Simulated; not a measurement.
# Li3EuSn2, PBE: a self-consistent calculation at fixed positions

Program: an electronic-structure code (development build), plane waves with its own PAW datasets. The cell is a known structure type with other elements put in, then strained and with its atoms displaced. It was generated, and needn't be a real material.

## Input

Lengths are in Å, energies in eV and positions fractional. Keys for the starting density, mixing and convergence are left out.

```yaml
crystal:
  lattice:
    - [2.421512, 3.954807, 0.105579]
    - [-2.400714, 3.9428, -0.067926]
    - [0.276399, 0.03463, 7.357107]
  atoms:
    - { symbol: Li, position: [0.27676, 0.425763, 0.65027] }
    - { symbol: Li, position: [0.696822, 0.686672, 0.339663] }
    - { symbol: Li, position: [0.996964, 0.994949, 0.48758] }
    - { symbol: Eu, position: [0.949713, 0.033287, 0.979261] }
    - { symbol: Sn, position: [0.308371, 0.312892, 0.249555] }
    - { symbol: Sn, position: [0.695584, 0.656063, 0.728829] }
kpoints:
  mp_grid: { grid: [5, 5, 3], shift: [0.0, 0.0, 0.5] }
magnetization:
  spin_polarized: false
scf:
  occupations: { method: fermi_dirac }
  lower_state_search: "off"
hamiltonian:
  pseudopotentials: { kind: paw }
  xc: pbe
basis:
  ecutwfc: 420
```

## Result

- Free energy: -21424.4520 eV per cell, -3570.7420 eV per atom (its zero depends on the PAW datasets)
- Energy extrapolated to zero smearing: -21423.9904 eV per cell
- Valence electrons: 54
- k-points at the start of the run: 38
- Spin: not polarised

Electrons near each atom are the smooth valence density's integral over a sphere (radii in Å: Li 1.40, Eu 1.40, Sn 1.40). The spheres may overlap, only waves up to 11 Å⁻¹ are summed, and the values aren't ionic charges.

| Atom | Electrons |
|---|---|
| Li 1 | 2.85 |
| Li 2 | 2.77 |
| Li 3 | 2.57 |
| Eu 4 | 14.68 |
| Sn 5 | 12.27 |
| Sn 6 | 12.32 |

Long-wave Fourier components of the smooth valence density, as its integral over the cell times exp(-iG·r), in electrons:

| h k l | d, Å | Re | Im |
|---|---|---|---|
| 0 0 1 | 7.342 | 7.66 | 1.56 |
| 1 0 0 | 4.118 | 5.47 | 3.82 |
| 0 1 0 | 4.101 | 1.49 | -2.33 |
| 1 1 0 | 3.949 | -1.63 | 0.87 |
| 1 0 1 | 3.700 | -5.49 | 4.16 |
| 0 1 -1 | 3.672 | 25.1 | -2.76 |
| 0 0 2 | 3.671 | -7.49 | 0.54 |
| 0 1 1 | 3.495 | -2.86 | -4.94 |
| 1 0 -1 | 3.492 | 23.5 | 0.55 |
| 1 1 1 | 3.491 | 21.3 | 4.89 |
| 1 1 -1 | 3.464 | -0.30 | -1.62 |
| 1 0 2 | 2.837 | 13.6 | 5.75 |
| 0 1 -2 | 2.817 | 18.3 | -5.87 |
| 1 1 2 | 2.701 | 21.2 | 4.55 |

This state isn't known to be the ground state.
